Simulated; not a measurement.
# BiBa2Sb2, LDA: a self-consistent calculation at fixed positions

Program: an electronic-structure code (development build), plane waves with its own PAW datasets. The cell is a known structure type with other elements put in, at an estimated volume, with no exact symmetry. It was generated, and needn't be a real material.

## Input

Lengths are in Å, energies in eV and positions fractional. Keys for the starting density, mixing and convergence are left out.

```yaml
crystal:
  lattice:
    - [-2.53648322, 4.0059296, 5.16106681]
    - [4.93243692, 0.02640171, -0.08867445]
    - [2.57874523, 3.90938738, -5.06559567]
  atoms:
    - { symbol: Bi, position: [0.994693, 0.019122, 0.005564] }
    - { symbol: Ba, position: [0.702185, 0.23514, 0.275747] }
    - { symbol: Ba, position: [0.285035, 0.809744, 0.715247] }
    - { symbol: Sb, position: [0.67221, 0.484988, 0.723867] }
    - { symbol: Sb, position: [0.292285, 0.505689, 0.284918] }
kpoints:
  mp_grid: { grid: [3, 4, 3], shift: [0.5, 0.5, 0.0] }
magnetization:
  spin_polarized: false
scf:
  occupations: { method: fermi_dirac }
  lower_state_search: "off"
hamiltonian:
  pseudopotentials: { kind: paw }
  xc: lda
basis:
  ecutwfc: 420
```

## Result

- Free energy: -36320.6375 eV per cell, -7264.1275 eV per atom (its zero depends on the PAW datasets)
- Energy extrapolated to zero smearing: -36320.5815 eV per cell
- Valence electrons: 65
- k-points at the start of the run: 18
- Spin: not polarised

Electrons near each atom are the smooth valence density's integral over a sphere (radii in Å: Bi 1.40, Ba 1.40, Sb 1.40). The spheres may overlap, only waves up to 11 Å⁻¹ are summed, and the values aren't ionic charges.

| Atom | Electrons |
|---|---|
| Bi 1 | 12.77 |
| Ba 2 | 7.34 |
| Ba 3 | 7.34 |
| Sb 4 | 13.09 |
| Sb 5 | 13.08 |

Long-wave Fourier components of the smooth valence density, as its integral over the cell times exp(-iG·r), in electrons:

| h k l | d, Å | Re | Im |
|---|---|---|---|
| 1 0 0 | 6.312 | -0.73 | -0.80 |
| 0 0 1 | 6.163 | 4.91 | -0.36 |
| 1 0 -1 | 5.065 | 23.7 | 3.99 |
| 1 -1 -1 | 4.497 | -9.65 | -0.09 |
| 0 1 0 | 4.371 | -9.49 | -2.35 |
| 0 1 1 | 4.206 | 5.37 | -0.39 |
| 1 -1 0 | 4.163 | 6.66 | 0.22 |
| 1 0 1 | 3.957 | 2.02 | -0.86 |
| 2 -1 -1 | 3.287 | 24.3 | 5.25 |
| 1 -1 -2 | 3.265 | 16.9 | 2.97 |
| 1 1 0 | 3.208 | 23.0 | -0.26 |
| 2 0 0 | 3.156 | -11.4 | -2.96 |
| 0 1 -1 | 3.150 | 17.2 | -1.69 |
| 2 0 -1 | 3.134 | 3.47 | -1.32 |

This state isn't known to be the ground state.
